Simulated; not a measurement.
# In2Li2O4, BLYP: a self-consistent calculation at fixed positions

Program: an electronic-structure code (development build), plane waves with its own PAW datasets. The cell is strained, with displaced atoms. It was generated, and needn't be a real material.

## Input

Lengths are in Å, energies in eV and positions fractional. Keys for the starting density, mixing and convergence are left out.

```yaml
crystal:
  lattice:
    - [-0.055017, 4.649749, -0.01092]
    - [4.429119, -0.055017, 0.018126]
    - [2.167699, 2.309024, -4.718206]
  atoms:
    - { symbol: In, position: [0.980966, 0.974381, 0.045675] }
    - { symbol: In, position: [0.719377, 0.23327, 0.530734] }
    - { symbol: Li, position: [0.481881, 0.527418, 0.021161] }
    - { symbol: Li, position: [0.255429, 0.763268, 0.487309] }
    - { symbol: O, position: [0.260323, 0.218088, 0.527317] }
    - { symbol: O, position: [0.030005, 0.539206, 0.009703] }
    - { symbol: O, position: [0.554039, 0.012422, 0.921101] }
    - { symbol: O, position: [0.794782, 0.828245, 0.43758] }
kpoints:
  mp_grid: { grid: [4, 5, 4], shift: [0.5, 0.5, 0.5] }
magnetization:
  spin_polarized: false
scf:
  occupations: { method: fermi_dirac }
  lower_state_search: "off"
hamiltonian:
  pseudopotentials: { kind: paw }
  xc: blyp
basis:
  ecutwfc: 420
```

## Result

- Free energy: -13916.7523 eV per cell, -1739.5940 eV per atom (its zero depends on the PAW datasets)
- Energy extrapolated to zero smearing: -13916.7523 eV per cell
- Valence electrons: 56
- k-points at the start of the run: 40
- Spin: not polarised

Electrons near each atom are the smooth valence density's integral over a sphere (radii in Å: In 1.40, Li 1.40, O 0.95). The spheres may overlap, only waves up to 11 Å⁻¹ are summed, and the values aren't ionic charges.

| Atom | Electrons |
|---|---|
| In 1 | 11.85 |
| In 2 | 11.90 |
| Li 3 | 2.90 |
| Li 4 | 2.73 |
| O 5 | 5.61 |
| O 6 | 5.64 |
| O 7 | 5.75 |
| O 8 | 5.79 |

Long-wave Fourier components of the smooth valence density, as the integral over the cell of the density times exp(-iG·r), in electrons:

| h k l | d, Å | Re | Im |
|---|---|---|---|
| 0 0 1 | 4.722 | -0.40 | -0.25 |
| 1 0 1 | 4.178 | 8.72 | -10.9 |
| 1 0 0 | 4.163 | 6.63 | 8.41 |
| 0 1 0 | 4.022 | 11.7 | -4.85 |
| 0 1 1 | 3.997 | 6.92 | 10.3 |
| 1 -1 0 | 3.246 | -0.16 | 0.14 |
| 1 1 1 | 3.168 | 0.24 | -1.19 |
| 1 -1 1 | 2.686 | 1.10 | -3.95 |
| 1 -1 -1 | 2.663 | 0.93 | 7.76 |
| 1 1 0 | 2.634 | 1.70 | 9.25 |
| 1 1 2 | 2.628 | 1.28 | -2.30 |
| 1 0 2 | 2.612 | 2.68 | -1.77 |
| 1 0 -1 | 2.601 | 5.34 | 1.18 |
| 0 1 -1 | 2.575 | -3.15 | 7.19 |

This state isn't known to be the ground state.
